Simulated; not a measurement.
# Be3C2, r2SCAN: a self-consistent calculation at fixed positions

Program: an electronic-structure code (development build), plane waves with its own PAW datasets. The cell is a crystal's, with a point defect. It was generated, and needn't be a real material.

## Input

Lengths are in Å, energies in eV and positions fractional. Keys for the starting density, mixing and convergence are left out.

```yaml
crystal:
  lattice:
    - [-2.123553, -0.148392, 2.172523]
    - [2.024817, -0.025341, 2.073787]
    - [0.123051, 4.273991, -0.173733]
  atoms:
    - { symbol: Be, position: [0.003103, 0.527695, 0.265464] }
    - { symbol: Be, position: [0.491197, 0.985904, 0.785345] }
    - { symbol: Be, position: [0.447465, 0.963898, 0.269471] }
    - { symbol: C, position: [0.991983, 0.999148, 0.974382] }
    - { symbol: C, position: [0.491676, 0.501024, 0.516905] }
kpoints:
  mp_grid: { grid: [6, 6, 4], shift: [0.0, 0.5, 0.0] }
magnetization:
  spin_polarized: false
scf:
  occupations: { method: fermi_dirac }
  lower_state_search: "off"
hamiltonian:
  pseudopotentials: { kind: paw }
  xc: r2scan
basis:
  ecutwfc: 500
```

## Result

- Free energy: -780.3584 eV per cell, -156.0717 eV per atom (its zero depends on the PAW datasets)
- Energy extrapolated to zero smearing: -780.3362 eV per cell
- Valence electrons: 14
- k-points at the start of the run: 72
- Spin: not polarised

Electrons near each atom are the smooth valence density's integral over a sphere (radii in Å: Be 1.31, C 1.06). The spheres may overlap, only waves up to 11 Å⁻¹ are summed, and the values aren't ionic charges.

| Atom | Electrons |
|---|---|
| Be 1 | 3.07 |
| Be 2 | 3.33 |
| Be 3 | 3.41 |
| C 4 | 3.91 |
| C 5 | 3.97 |

Long-wave Fourier components of the smooth valence density, as its integral over the cell times exp(-iG·r), in electrons:

| h k l | d, Å | Re | Im |
|---|---|---|---|
| 0 0 1 | 4.258 | -0.06 | -0.24 |
| 1 0 0 | 3.026 | -0.62 | -0.31 |
| 0 1 0 | 2.897 | 0.56 | 0.34 |
| 1 0 -1 | 2.589 | 4.11 | 0.50 |
| 0 1 -1 | 2.413 | 3.54 | -0.42 |
| 0 1 1 | 2.378 | 3.69 | 0.37 |
| 1 0 1 | 2.361 | 3.21 | 0.07 |
| 0 0 2 | 2.129 | 2.24 | 0.35 |
| 1 1 0 | 2.116 | 2.35 | 0.09 |
| 1 -1 0 | 2.070 | 2.23 | 0.16 |
| 1 1 -1 | 1.958 | 0.03 | -0.30 |
| 1 -1 -1 | 1.904 | 0.07 | -0.38 |
| 1 1 1 | 1.838 | -0.06 | 0.25 |
| 1 0 -2 | 1.827 | -0.03 | -0.39 |

This state isn't known to be the ground state.
